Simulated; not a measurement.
# Tl9Lu3, a composed functional: a self-consistent calculation at fixed positions

Program: an electronic-structure code (development build), plane waves with its own PAW datasets. The cell is a slab in vacuum. It was generated, and needn't be a real material.

## Input

Lengths are in Å, energies in eV and positions fractional. Keys for the starting density, mixing and convergence are left out.

```yaml
crystal:
  lattice:
    - [4.621162, 0.0, 0.0]
    - [0.059304, -4.608907, 0.0]
    - [0.0, 0.0, 28.52437649]
  atoms:
    - { symbol: Tl, position: [0.462555, 0.92251, 0.29799074] }
    - { symbol: Tl, position: [0.460639, 0.065748, 0.4711526] }
    - { symbol: Tl, position: [0.529007, 0.995626, 0.62674746] }
    - { symbol: Tl, position: [0.038738, 0.460353, 0.30365826] }
    - { symbol: Tl, position: [0.013287, 0.515992, 0.4623876] }
    - { symbol: Tl, position: [0.88686, 0.408882, 0.61220137] }
    - { symbol: Tl, position: [0.496492, 0.37843, 0.37924874] }
    - { symbol: Tl, position: [0.562893, 0.474514, 0.5308599] }
    - { symbol: Tl, position: [0.529886, 0.591513, 0.70200926] }
    - { symbol: Lu, position: [0.008535, 0.995, 0.37332654] }
    - { symbol: Lu, position: [0.025286, 0.949524, 0.52121471] }
    - { symbol: Lu, position: [0.060038, 0.086952, 0.69932306] }
kpoints:
  mp_grid: { grid: [4, 4, 1], shift: [0.0, 0.0, 0.0] }
magnetization:
  spin_polarized: false
scf:
  occupations: { method: cold, width: 0.0858 }
  lower_state_search: "off"
hamiltonian:
  pseudopotentials: { kind: paw }
  xc: { exchange: { pbe: 0.39, rpw86: 0.61 }, correlation: lyp }
efield:
  axis: 3
  dipole_correction: true
basis:
  ecutwfc: 420
```

## Result

- Free energy: -147600.2139 eV per cell, -12300.0178 eV per atom (its zero depends on the PAW datasets)
- Energy extrapolated to zero smearing: -147600.2163 eV per cell
- Valence electrons: 192
- k-points at the start of the run: 10
- Spin: not polarised

Electrons near each atom are the smooth valence density's integral over a sphere (radii in Å: Tl 1.40, Lu 1.40). The spheres may overlap, only waves up to 11 Å⁻¹ are summed, and the values aren't ionic charges.

| Atom | Electrons |
|---|---|
| Tl 1 | 11.35 |
| Tl 2 | 11.70 |
| Tl 3 | 11.51 |
| Tl 4 | 11.39 |
| Tl 5 | 11.59 |
| Tl 6 | 11.53 |
| Tl 7 | 11.50 |
| Tl 8 | 11.60 |
| Tl 9 | 11.40 |
| Lu 10 | 22.92 |
| Lu 11 | 23.16 |
| Lu 12 | 22.78 |

Long-wave Fourier components of the smooth valence density, as its integral over the cell times exp(-iG·r), in electrons:

| h k l | d, Å | Re | Im |
|---|---|---|---|
| 0 0 1 | 28.524 | -128 | 2.82 |
| 0 0 2 | 14.262 | 9.89 | 4.30 |
| 0 0 3 | 9.508 | 37.4 | -12.4 |
| 0 0 4 | 7.131 | 3.97 | 5.18 |
| 0 0 5 | 5.705 | -47.6 | 15.7 |
| 0 0 6 | 4.754 | 36.5 | -28.6 |
| 1 0 0 | 4.621 | 30.3 | -6.39 |
| 0 1 0 | 4.609 | 33.3 | -12.2 |
| 1 0 1 | 4.561 | -27.6 | 0.40 |
| 1 0 -1 | 4.561 | -15.6 | 1.54 |
| 0 1 1 | 4.550 | -16.8 | 9.94 |
| 0 1 -1 | 4.550 | -27.2 | 4.73 |
| 1 0 2 | 4.396 | 14.5 | 13.1 |
| 1 0 -2 | 4.396 | -5.36 | -0.28 |

This state isn't known to be the ground state.
